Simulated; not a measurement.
# Si6N8, a composed functional: a self-consistent calculation at fixed positions

Program: an electronic-structure code (development build), plane waves with its own PAW datasets. The cell is a slab in vacuum. It was generated, and needn't be a real material.

## Input

Lengths are in Å, energies in eV and positions fractional. Keys for the starting density, mixing and convergence are left out.

```yaml
crystal:
  lattice:
    - [7.608575, 0.0, 0.0]
    - [4.038329, 6.60077, 0.0]
    - [0.0, 0.0, 18.73642773]
  atoms:
    - { symbol: Si, position: [0.779223, 0.388502, 0.54109991] }
    - { symbol: Si, position: [0.620896, 0.140643, 0.4687625] }
    - { symbol: Si, position: [0.807059, 0.766316, 0.54487386] }
    - { symbol: Si, position: [0.211707, 0.594739, 0.46773341] }
    - { symbol: Si, position: [0.434919, 0.809832, 0.53824092] }
    - { symbol: Si, position: [0.180722, 0.212561, 0.4707845] }
    - { symbol: "N", position: [0.062276, 0.279585, 0.54074628] }
    - { symbol: "N", position: [0.709558, 0.316335, 0.46888661] }
    - { symbol: "N", position: [0.672412, 0.027836, 0.53861638] }
    - { symbol: "N", position: [0.980161, 0.691631, 0.45366172] }
    - { symbol: "N", position: [0.284058, 0.670507, 0.54633828] }
    - { symbol: "N", position: [0.352112, 0.970444, 0.46561411] }
    - { symbol: "N", position: [0.682973, 0.642061, 0.54576698] }
    - { symbol: "N", position: [0.293187, 0.332717, 0.46166054] }
kpoints:
  mp_grid: { grid: [3, 3, 1], shift: [0.5, 0.0, 0.0] }
magnetization:
  spin_polarized: false
scf:
  occupations: { method: fermi_dirac }
  lower_state_search: "off"
hamiltonian:
  pseudopotentials: { kind: paw }
  xc: { exchange: { rpw86: 0.59, b88: 0.41 }, correlation: vwn5 }
efield:
  axis: 3
  dipole_correction: true
  amplitude: 0.017
basis:
  ecutwfc: 420
```

## Result

- Free energy: -7094.2788 eV per cell, -506.7342 eV per atom (its zero depends on the PAW datasets)
- Energy extrapolated to zero smearing: -7094.1959 eV per cell
- Valence electrons: 64
- k-points at the start of the run: 5
- Spin: not polarised

Electrons near each atom are the smooth valence density's integral over a sphere (radii in Å: Si 1.40, N 1.02). The spheres may overlap, only waves up to 11 Å⁻¹ are summed, and the values aren't ionic charges.

| Atom | Electrons |
|---|---|
| Si 1 | 4.80 |
| Si 2 | 4.74 |
| Si 3 | 4.46 |
| Si 4 | 5.20 |
| Si 5 | 4.65 |
| Si 6 | 6.39 |
| N 7 | 5.13 |
| N 8 | 5.02 |
| N 9 | 5.24 |
| N 10 | 5.01 |
| N 11 | 4.80 |
| N 12 | 5.12 |
| N 13 | 5.45 |
| N 14 | 5.17 |

Long-wave Fourier components of the smooth valence density, as its integral over the cell times exp(-iG·r), in electrons:

| h k l | d, Å | Re | Im |
|---|---|---|---|
| 0 0 1 | 18.736 | -60.9 | 1.35 |
| 0 0 2 | 9.368 | 52.4 | -2.32 |
| 1 1 0 | 6.692 | -6.72 | -0.01 |
| 0 1 0 | 6.601 | -3.42 | -0.55 |
| 1 0 0 | 6.490 | -2.52 | -0.34 |
| 1 1 1 | 6.302 | 9.53 | 0.62 |
| 1 1 -1 | 6.302 | 3.19 | -0.52 |
| 0 0 3 | 6.245 | -40.2 | 2.69 |
| 0 1 1 | 6.226 | 0.63 | 0.41 |
| 0 1 -1 | 6.226 | 5.67 | 1.16 |
| 1 0 1 | 6.133 | -0.32 | -0.20 |
| 1 0 -1 | 6.133 | 5.28 | 0.94 |
| 1 1 2 | 5.446 | -11.1 | -1.18 |
| 1 1 -2 | 5.446 | 0.38 | 0.89 |

This state isn't known to be the ground state.
